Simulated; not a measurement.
# F6SiAu, r2SCAN: a self-consistent calculation at fixed positions

Program: an electronic-structure code (development build), plane waves with its own PAW datasets. The cell is a known structure type with other elements put in, at an estimated volume. It was generated, and needn't be a real material.

## Input

Lengths are in Å, energies in eV and positions fractional. Keys for the starting density, mixing and convergence are left out.

```yaml
crystal:
  lattice:
    - [3.367687, 1.944339, 2.190781]
    - [-3.367687, 1.944339, 2.190781]
    - [0.0, -3.888669, 2.190781]
  atoms:
    - { symbol: F, position: [0.2515, 0.9227, 0.2515] }
    - { symbol: F, position: [0.2515, 0.2515, 0.9227] }
    - { symbol: F, position: [0.9227, 0.2515, 0.2515] }
    - { symbol: F, position: [0.7485, 0.0773, 0.7485] }
    - { symbol: F, position: [0.0773, 0.7485, 0.7485] }
    - { symbol: F, position: [0.7485, 0.7485, 0.0773] }
    - { symbol: Si, position: [0.0, 0.0, 0.0] }
    - { symbol: Au, position: [0.5, 0.5, 0.5] }
kpoints:
  mp_grid: { grid: [4, 4, 4], shift: [0.0, 0.0, 0.0] }
magnetization:
  spin_polarized: false
scf:
  occupations: { method: fermi_dirac, width: 0.0199 }
  lower_state_search: "off"
hamiltonian:
  pseudopotentials: { kind: paw }
  xc: r2scan
basis:
  ecutwfc: 500
```

## Result

- Free energy: -18660.3754 eV per cell, -2332.5469 eV per atom (its zero depends on the PAW datasets)
- Energy extrapolated to zero smearing: -18660.3635 eV per cell
- Valence electrons: 65
- k-points at the start of the run: 13
- Spin: not polarised

Electrons near each atom are the smooth valence density's integral over a sphere (radii in Å: F 0.96, Si 1.40, Au 1.40). The spheres may overlap, only waves up to 11 Å⁻¹ are summed, and the values aren't ionic charges.

| Atom | Electrons |
|---|---|
| F 1 | 6.87 |
| F 2 | 6.87 |
| F 3 | 6.87 |
| F 4 | 6.87 |
| F 5 | 6.87 |
| F 6 | 6.87 |
| Si 7 | 11.43 |
| Au 8 | 17.16 |

Long-wave Fourier components of the smooth valence density, as its integral over the cell times exp(-iG·r), in electrons:

| h k l | d, Å | Re | Im |
|---|---|---|---|
| 1 0 0 | 4.363 | -1.90 | 0.00 |
| 0 0 1 | 4.363 | -1.90 | 0.00 |
| 0 1 0 | 4.363 | -1.90 | 0.00 |
| 0 1 -1 | 3.368 | 14.4 | 0.00 |
| 1 0 -1 | 3.368 | 14.4 | 0.00 |
| 1 -1 0 | 3.368 | 14.4 | 0.00 |
| 1 0 1 | 2.863 | 11.1 | 0.00 |
| 1 1 0 | 2.863 | 11.1 | 0.00 |
| 0 1 1 | 2.863 | 11.1 | 0.00 |
| 1 1 -1 | 2.666 | -0.73 | 0.00 |
| 1 -1 1 | 2.666 | -0.73 | 0.00 |
| 1 -1 -1 | 2.666 | -0.73 | 0.00 |
| 1 1 1 | 2.191 | -31.7 | 0.00 |
| 2 0 0 | 2.181 | -4.06 | 0.00 |

This state isn't known to be the ground state.
